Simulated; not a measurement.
# In4La4, PBE0: a self-consistent calculation at fixed positions

Program: an electronic-structure code (development build), plane waves with its own PAW datasets. The cell is a known structure type with other elements put in, then strained and with its atoms displaced. It was generated, and needn't be a real material.

## Input

Lengths are in Å, energies in eV and positions fractional. Keys for the starting density, mixing and convergence are left out.

```yaml
crystal:
  lattice:
    - [4.806173, -0.084802, -0.068386]
    - [2.531117, -7.464573, 0.017928]
    - [0.101177, 0.051076, -7.173197]
  atoms:
    - { symbol: In, position: [0.428232, 0.184947, 0.448918] }
    - { symbol: In, position: [0.612601, 0.805649, 0.947806] }
    - { symbol: In, position: [0.615174, 0.809668, 0.53996] }
    - { symbol: In, position: [0.386382, 0.208623, 0.054878] }
    - { symbol: La, position: [0.013432, 0.878671, 0.265842] }
    - { symbol: La, position: [0.960018, 0.101522, 0.762408] }
    - { symbol: La, position: [0.263688, 0.522499, 0.74408] }
    - { symbol: La, position: [0.760943, 0.449762, 0.25055] }
kpoints:
  mp_grid: { grid: [2, 2, 2], shift: [0, 0, 0] }
magnetization:
  spin_polarized: false
scf:
  occupations: { method: methfessel_paxton, width: 0.1003 }
hamiltonian:
  pseudopotentials: { kind: paw }
  xc: pbe0
basis:
  ecutwfc: 420
```

## Result

The hybrid ran on the mesh above. Its free energy and density were then corrected to a 4×3×3 mesh, by adding the change that a PBE run showed between the two meshes.

- Free energy: -47421.7649 eV per cell, -5927.7206 eV per atom (its zero depends on the PAW datasets)
- Valence electrons: 96
- k-points at the start of the run: 8
- Spin: not polarised

Electrons near each atom are the smooth valence density's integral over a sphere (radii in Å: In 1.40, La 1.40). The spheres may overlap, only waves up to 11 Å⁻¹ are summed, and the values aren't ionic charges.

| Atom | Electrons |
|---|---|
| In 1 | 11.63 |
| In 2 | 11.54 |
| In 3 | 11.65 |
| In 4 | 11.62 |
| La 5 | 8.17 |
| La 6 | 8.13 |
| La 7 | 8.09 |
| La 8 | 8.10 |

Long-wave Fourier components of the smooth valence density, as its integral over the cell times exp(-iG·r), in electrons:

| h k l | d, Å | Re | Im |
|---|---|---|---|
| 0 1 0 | 7.418 | 12.4 | -0.84 |
| 0 0 1 | 7.170 | -0.90 | -0.97 |
| 0 1 -1 | 5.194 | 4.54 | -1.66 |
| 0 1 1 | 5.118 | -7.63 | -1.24 |
| 1 1 0 | 4.617 | -19.2 | 4.47 |
| 1 0 0 | 4.523 | -18.7 | 3.36 |
| 1 1 1 | 3.923 | 0.46 | -0.90 |
| 1 0 1 | 3.881 | 4.06 | -1.81 |
| 1 1 -1 | 3.842 | -1.02 | -2.67 |
| 1 0 -1 | 3.772 | -1.37 | -1.76 |
| 0 2 0 | 3.709 | -16.3 | 2.82 |
| 0 0 2 | 3.585 | 8.33 | 2.27 |
| 1 2 0 | 3.507 | 6.60 | -0.44 |
| 1 -1 0 | 3.386 | 14.0 | 0.27 |

This state isn't known to be the ground state.
